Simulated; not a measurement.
# O3VCu, r2SCAN: a self-consistent calculation at fixed positions

Program: an electronic-structure code (development build), plane waves with its own PAW datasets. The cell is strained, with displaced atoms. It was generated, and needn't be a real material.

## Input

Lengths are in Å, energies in eV and positions fractional. Keys for the starting density, mixing and convergence are left out.

```yaml
crystal:
  lattice:
    - [4.702504, 0.013504, -0.029316]
    - [2.262002, 4.765015, 0.003377]
    - [-2.300494, 1.132713, 4.094112]
  atoms:
    - { symbol: O, position: [0.35109, 0.230913, 0.972483] }
    - { symbol: V, position: [0.185139, 0.967117, 0.835384], spin: 2.0 }
    - { symbol: O, position: [0.990409, 0.774602, 0.546301] }
    - { symbol: O, position: [0.275156, 0.756237, 0.199301] }
    - { symbol: Cu, position: [0.230995, 0.415472, 0.372969], spin: 1.0 }
kpoints:
  mp_grid: { grid: [5, 4, 5], shift: [0.0, 0.0, 0.0] }
magnetization:
  spin_polarized: true
scf:
  occupations: { method: fermi_dirac }
hamiltonian:
  pseudopotentials: { kind: paw }
  xc: r2scan
basis:
  ecutwfc: 500
```

## Result

- Free energy: -11249.3110 eV per cell, -2249.8622 eV per atom (its zero depends on the PAW datasets)
- Energy extrapolated to zero smearing: -11249.2615 eV per cell
- Valence electrons: 50
- k-points at the start of the run: 51
- Spin: collinear
- Total spin moment of the cell: about 0.0 μB

Electrons near each atom are the smooth valence density's integral over a sphere (radii in Å: O 0.95, V 1.40, Cu 1.40). The spheres may overlap, only waves up to 11 Å⁻¹ are summed, and the values aren't ionic charges. The spin moments are the program's own, from other spheres that don't overlap.

| Atom | Electrons | Spin moment, μB |
|---|---|---|
| O 1 | 5.51 | -0.20 |
| V 2 | 12.74 | 0.75 |
| O 3 | 5.52 | -0.31 |
| O 4 | 5.53 | -0.30 |
| Cu 5 | 17.95 | -0.33 |

Long-wave Fourier components of the smooth valence density, as its integral over the cell times exp(-iG·r), in electrons:

| h k l | d, Å | Re | Im |
|---|---|---|---|
| 0 1 0 | 4.578 | -2.65 | -0.87 |
| 0 0 1 | 4.075 | -4.43 | -5.77 |
| 1 0 -1 | 3.933 | 0.42 | -3.11 |
| 1 1 0 | 3.917 | -3.12 | 11.6 |
| 1 0 0 | 3.579 | 6.67 | -32.2 |
| 0 1 1 | 3.565 | 10.7 | 15.5 |
| 1 1 -1 | 3.514 | -6.26 | -20.8 |
| 0 1 -1 | 2.700 | 15.0 | -16.0 |
| 1 -1 -1 | 2.638 | -19.6 | -13.2 |
| 1 2 0 | 2.602 | 16.5 | -1.45 |
| 1 1 1 | 2.427 | 15.3 | -6.99 |
| 1 0 -2 | 2.414 | -17.4 | 2.12 |
| 2 1 -1 | 2.351 | -12.5 | -4.42 |
| 1 -1 0 | 2.316 | 6.25 | -0.49 |

This state isn't known to be the ground state.
